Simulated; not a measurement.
# Pd2Pb2CaAu, LDA with spin-orbit coupling: a self-consistent calculation at fixed positions

Program: an electronic-structure code (development build), plane waves with its own PAW datasets. The cell is a crystal's, with a point defect. It was generated, and needn't be a real material.

## Input

Lengths are in Å, energies in eV and positions fractional. Keys for the starting density, mixing and convergence are left out.

```yaml
crystal:
  lattice:
    - [0.000393, 4.858525, 0.026002]
    - [4.851072, 0.000393, 0.007584]
    - [2.416598, 2.398141, -5.8092]
  atoms:
    - { symbol: Pd, position: [0.736097, 0.27178, 0.496779], spin: 1, spin_axis: [0.3589, 0.35616, -0.86275] }
    - { symbol: Pd, position: [0.279502, 0.774185, 0.515268], spin: 1, spin_axis: [0.3589, 0.35616, -0.86275] }
    - { symbol: Pb, position: [0.343631, 0.375737, 0.218698] }
    - { symbol: Pb, position: [0.59515, 0.641014, 0.758854] }
    - { symbol: Ca, position: [0.983295, 0.984043, 0.037403] }
    - { symbol: Au, position: [0.843867, 0.476991, 0.048898] }
kpoints:
  mp_grid: { grid: [4, 4, 3], shift: [0.5, 0.0, 0.5] }
magnetization:
  noncollinear: true
  spin_orbit: true
scf:
  occupations: { method: fermi_dirac }
hamiltonian:
  pseudopotentials: { kind: paw_fr }
  xc: lda
basis:
  ecutwfc: 420
```

## Result

- Free energy: -51642.9629 eV per cell, -8607.1605 eV per atom (its zero depends on the PAW datasets)
- Energy extrapolated to zero smearing: -51642.9223 eV per cell
- Valence electrons: 93
- k-points at the start of the run: 48
- Spin: spinor wavefunctions, with every site's spin moment under 0.01 μB

Electrons near each atom are the smooth valence density's integral over a sphere (radii in Å: Pd 1.40, Pb 1.40, Ca 1.40, Au 1.40). The spheres may overlap, only waves up to 11 Å⁻¹ are summed, and the values aren't ionic charges.

| Atom | Electrons |
|---|---|
| Pd 1 | 17.19 |
| Pd 2 | 17.17 |
| Pb 3 | 12.53 |
| Pb 4 | 12.35 |
| Ca 5 | 8.65 |
| Au 6 | 18.45 |

Long-wave Fourier components of the smooth valence density, as its integral over the cell times exp(-iG·r), in electrons:

| h k l | d, Å | Re | Im |
|---|---|---|---|
| 0 0 1 | 5.826 | -5.29 | -5.48 |
| 1 0 0 | 4.501 | -2.53 | 10.8 |
| 0 1 0 | 4.483 | -21.3 | -0.75 |
| 0 1 1 | 4.473 | -26.4 | 1.52 |
| 1 0 1 | 4.467 | 8.98 | 3.75 |
| 1 1 1 | 3.433 | -10.8 | -0.37 |
| 1 -1 0 | 3.433 | -11.4 | -7.89 |
| 1 0 -1 | 3.050 | 19.8 | 14.4 |
| 0 1 -1 | 3.037 | 5.59 | -4.61 |
| 0 1 2 | 3.027 | 4.53 | 3.26 |
| 1 0 2 | 3.018 | 17.5 | 5.41 |
| 1 1 0 | 2.970 | 22.1 | -13.9 |
| 1 -1 -1 | 2.964 | 25.8 | -5.73 |
| 1 -1 1 | 2.950 | 19.1 | -5.42 |

This state isn't known to be the ground state.
